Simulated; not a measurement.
# SrBi, a composed functional: a self-consistent calculation at fixed positions

Program: an electronic-structure code (development build), plane waves with its own PAW datasets. The cell is a known structure type with other elements put in, then strained and with its atoms displaced. It was generated, and needn't be a real material.

## Input

Lengths are in Å, energies in eV and positions fractional. Keys for the starting density, mixing and convergence are left out.

```yaml
crystal:
  lattice:
    - [-0.000436, 2.961926, 3.097117]
    - [3.152978, 0.012388, 3.084293]
    - [3.13374, 2.929864, 0.031625]
  atoms:
    - { symbol: Sr, position: [0.015418, 0.99812, 0.036632] }
    - { symbol: Bi, position: [0.500306, 0.476358, 0.496727] }
kpoints:
  mp_grid: { grid: [5, 5, 5], shift: [0.0, 0.0, 0.0] }
magnetization:
  spin_polarized: false
scf:
  occupations: { method: fermi_dirac }
  lower_state_search: "off"
hamiltonian:
  pseudopotentials: { kind: paw }
  xc: { exchange: r2scan, correlation: pbe }
basis:
  ecutwfc: 500
```

## Result

- Free energy: -15964.0147 eV per cell, -7982.0074 eV per atom (its zero depends on the PAW datasets)
- Energy extrapolated to zero smearing: -15963.9904 eV per cell
- Valence electrons: 25
- k-points at the start of the run: 63
- Spin: not polarised

Electrons near each atom are the smooth valence density's integral over a sphere (radii in Å: Sr 1.40, Bi 1.40). The spheres may overlap, only waves up to 11 Å⁻¹ are summed, and the values aren't ionic charges.

| Atom | Electrons |
|---|---|
| Sr 1 | 8.29 |
| Bi 2 | 13.15 |

Long-wave Fourier components of the smooth valence density, as its integral over the cell times exp(-iG·r), in electrons:

| h k l | d, Å | Re | Im |
|---|---|---|---|
| 1 0 0 | 3.539 | -3.82 | -0.52 |
| 1 1 1 | 3.538 | -3.94 | -3.27 |
| 0 1 0 | 3.517 | -3.68 | -1.31 |
| 0 0 1 | 3.489 | -3.90 | -1.43 |
| 0 1 1 | 3.143 | 13.0 | 0.36 |
| 1 1 0 | 3.075 | 12.8 | 0.80 |
| 1 0 1 | 2.939 | 12.0 | -1.27 |
| 1 2 1 | 2.205 | 7.63 | 0.73 |
| 1 0 -1 | 2.191 | 7.91 | 0.27 |
| 1 -1 0 | 2.154 | 7.61 | -1.03 |
| 2 1 1 | 2.141 | 7.30 | -0.27 |
| 1 1 2 | 2.140 | 7.12 | -0.49 |
| 0 1 -1 | 2.109 | 7.28 | 1.23 |
| 0 2 1 | 1.883 | -1.65 | -1.60 |

This state isn't known to be the ground state.
